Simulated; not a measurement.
# Te8Nb6, r2SCAN: a self-consistent calculation at fixed positions

Program: an electronic-structure code (development build), plane waves with its own PAW datasets. The cell is a known structure type with other elements put in, at an estimated volume. It was generated, and needn't be a real material.

## Input

Lengths are in Å, energies in eV and positions fractional. Keys for the starting density, mixing and convergence are left out.

```yaml
crystal:
  lattice:
    - [-4.528517, 4.528517, 4.528517]
    - [4.528517, -4.528517, 4.528517]
    - [4.528517, 4.528517, -4.528517]
  atoms:
    - { symbol: Te, position: [0.166, 0.166, 0.166] }
    - { symbol: Te, position: [0.834, 0.5, 0.0] }
    - { symbol: Te, position: [0.5, 0.0, 0.334] }
    - { symbol: Te, position: [0.0, 0.834, 0.5] }
    - { symbol: Te, position: [0.334, 0.5, 0.0] }
    - { symbol: Te, position: [0.666, 0.666, 0.666] }
    - { symbol: Te, position: [0.0, 0.334, 0.5] }
    - { symbol: Te, position: [0.5, 0.0, 0.834] }
    - { symbol: Nb, position: [0.25, 0.625, 0.375] }
    - { symbol: Nb, position: [0.375, 0.25, 0.625] }
    - { symbol: Nb, position: [0.75, 0.875, 0.125] }
    - { symbol: Nb, position: [0.125, 0.75, 0.875] }
    - { symbol: Nb, position: [0.625, 0.375, 0.25] }
    - { symbol: Nb, position: [0.875, 0.125, 0.75] }
kpoints:
  mp_grid: { grid: [3, 3, 3], shift: [0.5, 0.5, 0.5] }
magnetization:
  spin_polarized: false
scf:
  occupations: { method: cold, width: 0.1066 }
  lower_state_search: "off"
hamiltonian:
  pseudopotentials: { kind: paw }
  xc: r2scan
basis:
  ecutwfc: 500
```

## Result

- Free energy: -83334.5292 eV per cell, -5952.4664 eV per atom (its zero depends on the PAW datasets)
- Energy extrapolated to zero smearing: -83334.5247 eV per cell
- Valence electrons: 206
- k-points at the start of the run: 4
- Spin: not polarised

Electrons near each atom are the smooth valence density's integral over a sphere (radii in Å: Te 1.40, Nb 1.40). The spheres may overlap, only waves up to 11 Å⁻¹ are summed, and the values aren't ionic charges.

| Atom | Electrons |
|---|---|
| Te 1 | 14.12 |
| Te 2 | 14.12 |
| Te 3 | 14.12 |
| Te 4 | 14.12 |
| Te 5 | 14.12 |
| Te 6 | 14.12 |
| Te 7 | 14.12 |
| Te 8 | 14.12 |
| Nb 9 | 10.97 |
| Nb 10 | 10.97 |
| Nb 11 | 10.97 |
| Nb 12 | 10.97 |
| Nb 13 | 10.97 |
| Nb 14 | 10.97 |

Long-wave Fourier components of the smooth valence density, as the integral over the cell of the density times exp(-iG·r), in electrons:

| h k l | d, Å | Re | Im |
|---|---|---|---|
| 0 1 1 | 3.697 | -16.4 | 3.94 |
| 0 1 -2 | 3.697 | -16.4 | 3.94 |
| 0 2 -1 | 3.697 | 16.4 | 3.94 |
| 1 0 1 | 3.697 | -16.4 | 3.94 |
| 1 0 -2 | 3.697 | 16.4 | -3.94 |
| 1 1 0 | 3.697 | -16.4 | 3.94 |
| 1 1 -2 | 3.697 | 16.4 | -3.94 |
| 1 -2 0 | 3.697 | -16.4 | 3.94 |
| 1 -2 1 | 3.697 | 16.4 | -3.94 |
| 2 0 -1 | 3.697 | -16.4 | -3.94 |
| 2 -1 0 | 3.697 | 16.4 | 3.94 |
| 2 -1 -1 | 3.697 | 16.4 | 3.94 |
| 0 0 2 | 3.202 | 5.76 | 0.00 |
| 0 2 0 | 3.202 | 5.76 | 0.00 |

This state isn't known to be the ground state.
